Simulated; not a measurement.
# CdRb4As2, r2SCAN: a self-consistent calculation at fixed positions

Program: an electronic-structure code (development build), plane waves with its own PAW datasets. The cell is a known structure type with other elements put in, at an estimated volume. It was generated, and needn't be a real material.

## Input

Lengths are in Å, energies in eV and positions fractional. Keys for the starting density, mixing and convergence are left out.

```yaml
crystal:
  lattice:
    - [3.023451, 5.23677, 0.0]
    - [-3.023451, 5.23677, 0.0]
    - [0.0, -3.491176, 9.154392]
  atoms:
    - { symbol: Cd, position: [0.0, 0.0, 0.0] }
    - { symbol: Rb, position: [0.37615, 0.37615, 0.12845] }
    - { symbol: Rb, position: [0.62385, 0.62385, 0.87155] }
    - { symbol: As, position: [0.07985, 0.07985, 0.23955] }
    - { symbol: As, position: [0.92015, 0.92015, 0.76045] }
    - { symbol: Rb, position: [0.20833, 0.20833, 0.62499] }
    - { symbol: Rb, position: [0.79167, 0.79167, 0.37501] }
kpoints:
  mp_grid: { grid: [4, 4, 2], shift: [0.0, 0.0, 0.5] }
magnetization:
  spin_polarized: false
scf:
  occupations: { method: fermi_dirac }
  lower_state_search: "off"
hamiltonian:
  pseudopotentials: { kind: paw }
  xc: r2scan
basis:
  ecutwfc: 500
```

## Result

- Free energy: -31111.8796 eV per cell, -4444.5542 eV per atom (its zero depends on the PAW datasets)
- Energy extrapolated to zero smearing: -31111.8793 eV per cell
- Valence electrons: 86
- k-points at the start of the run: 10
- Spin: not polarised

Electrons near each atom are the smooth valence density's integral over a sphere (radii in Å: Cd 1.40, Rb 1.40, As 1.40). The spheres may overlap, only waves up to 11 Å⁻¹ are summed, and the values aren't ionic charges.

| Atom | Electrons |
|---|---|
| Cd 1 | 19.32 |
| Rb 2 | 7.47 |
| Rb 3 | 7.47 |
| As 4 | 14.28 |
| As 5 | 14.28 |
| Rb 6 | 7.47 |
| Rb 7 | 7.47 |

Long-wave Fourier components of the smooth valence density, as the integral over the cell of the density times exp(-iG·r), in electrons:

| h k l | d, Å | Re | Im |
|---|---|---|---|
| 0 0 1 | 9.154 | 20.7 | 0.00 |
| 0 1 0 | 5.144 | 34.4 | 0.00 |
| 1 0 0 | 5.144 | 34.4 | 0.00 |
| 1 1 -1 | 5.144 | 34.4 | 0.00 |
| 0 1 -1 | 4.893 | 20.0 | 0.00 |
| 1 0 -1 | 4.893 | 20.0 | 0.00 |
| 1 1 0 | 4.893 | 20.0 | 0.00 |
| 0 0 2 | 4.577 | -9.38 | 0.00 |
| 0 1 1 | 4.164 | -0.14 | 0.00 |
| 1 0 1 | 4.164 | -0.14 | 0.00 |
| 1 1 -2 | 4.164 | -0.14 | 0.00 |
| 0 1 -2 | 3.790 | 14.7 | 0.00 |
| 1 1 1 | 3.790 | 14.7 | 0.00 |
| 1 0 -2 | 3.790 | 14.7 | 0.00 |

This state isn't known to be the ground state.
